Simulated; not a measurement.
# Pt4Sb8, r2SCAN: a self-consistent calculation at fixed positions

Program: an electronic-structure code (development build), plane waves with its own PAW datasets. The cell is a slab in vacuum. It was generated, and needn't be a real material.

## Input

Lengths are in Å, energies in eV and positions fractional. Keys for the starting density, mixing and convergence are left out.

```yaml
crystal:
  lattice:
    - [9.081891, 0.0, 0.0]
    - [-0.353531, 6.450585, 0.0]
    - [0.0, 0.0, 20.58857754]
  atoms:
    - { symbol: Pt, position: [0.585144, 0.002711, 0.58714972] }
    - { symbol: Pt, position: [0.299928, 0.501122, 0.48253513] }
    - { symbol: Pt, position: [0.829549, 0.529908, 0.47369088] }
    - { symbol: Pt, position: [0.078564, 0.012053, 0.58591167] }
    - { symbol: Sb, position: [0.056708, 0.373362, 0.52617321] }
    - { symbol: Sb, position: [0.69372, 0.124251, 0.477592] }
    - { symbol: Sb, position: [0.316673, 0.880701, 0.53270447] }
    - { symbol: Sb, position: [0.706336, 0.605131, 0.58204432] }
    - { symbol: Sb, position: [0.555608, 0.619555, 0.41285028] }
    - { symbol: Sb, position: [0.941824, 0.895255, 0.47086635] }
    - { symbol: Sb, position: [0.307315, 0.133771, 0.41534862] }
    - { symbol: Sb, position: [0.45114, 0.381344, 0.58574611] }
kpoints:
  mp_grid: { grid: [2, 3, 1], shift: [0.0, 0.5, 0.0] }
magnetization:
  spin_polarized: false
scf:
  occupations: { method: fermi_dirac }
  lower_state_search: "off"
hamiltonian:
  pseudopotentials: { kind: paw }
  xc: r2scan
efield:
  axis: 3
  dipole_correction: true
basis:
  ecutwfc: 500
```

## Result

- Free energy: -102136.3977 eV per cell, -8511.3665 eV per atom (its zero depends on the PAW datasets)
- Energy extrapolated to zero smearing: -102136.2519 eV per cell
- Valence electrons: 192
- k-points at the start of the run: 4
- Spin: not polarised

Electrons near each atom are the smooth valence density's integral over a sphere (radii in Å: Pt 1.40, Sb 1.40). The spheres may overlap, only waves up to 11 Å⁻¹ are summed, and the values aren't ionic charges.

| Atom | Electrons |
|---|---|
| Pt 1 | 16.92 |
| Pt 2 | 17.12 |
| Pt 3 | 17.14 |
| Pt 4 | 16.91 |
| Sb 5 | 13.17 |
| Sb 6 | 13.07 |
| Sb 7 | 13.08 |
| Sb 8 | 13.12 |
| Sb 9 | 12.89 |
| Sb 10 | 13.12 |
| Sb 11 | 12.92 |
| Sb 12 | 13.08 |

Long-wave Fourier components of the smooth valence density, as its integral over the cell times exp(-iG·r), in electrons:

| h k l | d, Å | Re | Im |
|---|---|---|---|
| 0 0 1 | 20.589 | -175 | 13.9 |
| 0 0 2 | 10.294 | 130 | -22.0 |
| 1 0 0 | 9.068 | -16.3 | 0.78 |
| 1 0 1 | 8.299 | 9.32 | -1.38 |
| 1 0 -1 | 8.299 | 13.5 | 0.14 |
| 0 0 3 | 6.863 | -72.0 | 21.1 |
| 1 0 2 | 6.805 | 3.02 | 1.80 |
| 1 0 -2 | 6.805 | -1.11 | -1.43 |
| 0 1 0 | 6.451 | -0.50 | -1.67 |
| 0 1 1 | 6.155 | 3.65 | 9.92 |
| 0 1 -1 | 6.155 | 0.76 | -7.26 |
| 1 0 3 | 5.472 | -14.5 | -2.17 |
| 1 0 -3 | 5.472 | -17.0 | 2.94 |
| 0 1 2 | 5.466 | -8.98 | -15.0 |

This state isn't known to be the ground state.
